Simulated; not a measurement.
# F2S2Ho2, PBE +U: a self-consistent calculation at fixed positions

Program: an electronic-structure code (development build), plane waves with its own PAW datasets. The cell matches entry 1532171 of the Crystallography Open Database, at 0.976 times its volume per atom.

## Input

Lengths are in Å, energies in eV and positions fractional. Keys for the starting density, mixing and convergence are left out.

```yaml
crystal:
  lattice:
    - [3.73456113, 0.0, 0.0]
    - [0.0, 3.73456113, 0.0]
    - [0.0, 0.0, 6.7644282]
  atoms:
    - { symbol: F, position: [0.75, 0.25, 0.0] }
    - { symbol: F, position: [0.25, 0.75, 0.0] }
    - { symbol: S, position: [0.25, 0.25, 0.6448] }
    - { symbol: S, position: [0.75, 0.75, 0.3552] }
    - { symbol: Ho, position: [0.25, 0.25, 0.22861], spin: 4.0 }
    - { symbol: Ho, position: [0.75, 0.75, 0.77139], spin: 4.0 }
kpoints:
  mp_grid: { grid: [5, 5, 3], shift: [0.0, 0.0, 0.5] }
magnetization:
  spin_polarized: true
scf:
  occupations: { method: cold, width: 0.0351 }
hamiltonian:
  pseudopotentials: { kind: paw }
  xc: pbe
  hubbard:
    projectors: all-electron-ortho-atomic
    sites: [{ species: Ho, l: f, u_eff: 5.33 }]
basis:
  ecutwfc: 420
```

## Result

- Free energy: -26070.2169 eV per cell, -4345.0362 eV per atom (its zero depends on the PAW datasets)
- Energy extrapolated to zero smearing: -26070.2169 eV per cell
- Valence electrons: 68
- k-points at the start of the run: 38 (the crystal's symmetry wasn't imposed)
- Spin: collinear
- Total spin moment of the cell: about 8.0 μB

Electrons near each atom are the smooth valence density's integral over a sphere (radii in Å: F 0.96, S 1.32, Ho 1.40). The spheres may overlap, only waves up to 11 Å⁻¹ are summed, and the values aren't ionic charges. The spin moments are the program's own, from other spheres that don't overlap.

| Atom | Electrons | Spin moment, μB |
|---|---|---|
| F 1 | 6.74 | 0.00 |
| F 2 | 6.74 | 0.00 |
| S 3 | 5.49 | -0.01 |
| S 4 | 5.49 | -0.01 |
| Ho 5 | 18.73 | 3.96 |
| Ho 6 | 18.73 | 3.96 |

Long-wave Fourier components of the smooth valence density, as its integral over the cell times exp(-iG·r), in electrons:

| h k l | d, Å | Re | Im |
|---|---|---|---|
| 0 0 1 | 6.764 | 11.9 | 0.00 |
| 0 0 2 | 3.382 | -18.0 | 0.00 |
| 0 1 1 | 3.269 | -23.1 | 0.00 |
| 0 1 -1 | 3.269 | 23.1 | 0.00 |
| 1 0 1 | 3.269 | -23.1 | 0.00 |
| 1 0 -1 | 3.269 | 23.1 | 0.00 |
| 1 1 0 | 2.641 | -18.4 | 0.00 |
| 1 -1 0 | 2.641 | 18.4 | 0.00 |
| 0 1 2 | 2.507 | -9.74 | 0.00 |
| 0 1 -2 | 2.507 | 9.74 | 0.00 |
| 1 0 2 | 2.507 | -9.74 | 0.00 |
| 1 0 -2 | 2.507 | 9.74 | 0.00 |
| 1 1 1 | 2.460 | 8.75 | 0.00 |
| 1 1 -1 | 2.460 | 8.75 | 0.00 |

This state isn't known to be the ground state. An open f shell has many self-consistent states, and a run often ends in a higher one.
